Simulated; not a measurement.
# Hg2Pd4I4S2, PBEsol with spin-orbit coupling: a self-consistent calculation at fixed positions

Program: an electronic-structure code (development build), plane waves with its own PAW datasets. The cell is a known structure type with other elements put in, then strained and with its atoms displaced. It was generated, and needn't be a real material.

## Input

Lengths are in Å, energies in eV and positions fractional. Keys for the starting density, mixing and convergence are left out.

```yaml
crystal:
  lattice:
    - [-0.058631, 7.240825, 0.055802]
    - [6.853224, -3.674742, -0.012971]
    - [-0.015321, -0.053061, -7.033705]
  atoms:
    - { symbol: Hg, position: [0.018512, 0.002465, 0.08587] }
    - { symbol: Hg, position: [0.983841, 0.002695, 0.588309] }
    - { symbol: Pd, position: [0.490866, 0.668272, 0.23812] }
    - { symbol: Pd, position: [0.519289, 0.328059, 0.725594] }
    - { symbol: Pd, position: [0.824152, 0.334638, 0.233349] }
    - { symbol: Pd, position: [0.18086, 0.673005, 0.739559] }
    - { symbol: I, position: [0.433895, 0.304569, 0.321422] }
    - { symbol: I, position: [0.557301, 0.701092, 0.815338] }
    - { symbol: I, position: [0.132532, 0.688575, 0.332977] }
    - { symbol: I, position: [0.867785, 0.295593, 0.83492] }
    - { symbol: S, position: [0.77521, 0.997736, 0.329516] }
    - { symbol: S, position: [0.238092, 0.00509, 0.840907] }
kpoints:
  mp_grid: { grid: [3, 3, 3], shift: [0.5, 0.0, 0.5] }
magnetization:
  noncollinear: true
  spin_orbit: true
scf:
  occupations: { method: fermi_dirac }
hamiltonian:
  pseudopotentials: { kind: paw_fr }
  xc: pbesol
basis:
  ecutwfc: 420
```

## Result

- Free energy: -86560.4515 eV per cell, -7213.3710 eV per atom (its zero depends on the PAW datasets)
- Energy extrapolated to zero smearing: -86560.2421 eV per cell
- Valence electrons: 192
- k-points at the start of the run: 14
- Spin: spinor wavefunctions, with every site's spin moment under 0.01 μB

Electrons near each atom are the smooth valence density's integral over a sphere (radii in Å: Hg 1.40, Pd 1.40, I 1.40, S 1.32). The spheres may overlap, only waves up to 11 Å⁻¹ are summed, and the values aren't ionic charges.

| Atom | Electrons |
|---|---|
| Hg 1 | 18.62 |
| Hg 2 | 18.60 |
| Pd 3 | 17.10 |
| Pd 4 | 17.08 |
| Pd 5 | 17.10 |
| Pd 6 | 17.11 |
| I 7 | 15.05 |
| I 8 | 15.04 |
| I 9 | 15.05 |
| I 10 | 15.04 |
| S 11 | 5.34 |
| S 12 | 5.30 |

Long-wave Fourier components of the smooth valence density, as its integral over the cell times exp(-iG·r), in electrons:

| h k l | d, Å | Re | Im |
|---|---|---|---|
| 0 0 1 | 7.033 | -0.56 | 0.11 |
| 0 1 0 | 6.823 | -5.25 | -0.79 |
| 1 -1 0 | 6.438 | 9.38 | 1.71 |
| 1 0 0 | 6.353 | 10.7 | -0.29 |
| 0 1 -1 | 4.908 | 2.62 | -4.01 |
| 0 1 1 | 4.886 | 0.44 | 1.03 |
| 1 -1 -1 | 4.776 | -4.67 | 10.9 |
| 1 0 -1 | 4.751 | -1.37 | 9.65 |
| 1 -1 1 | 4.722 | 1.83 | 7.85 |
| 1 0 1 | 4.678 | 4.98 | 8.04 |
| 1 -2 0 | 3.880 | 72.6 | 1.19 |
| 1 1 0 | 3.824 | 70.6 | -1.13 |
| 2 -1 0 | 3.620 | -38.8 | 0.81 |
| 0 0 2 | 3.517 | -67.1 | 7.61 |

This state isn't known to be the ground state.
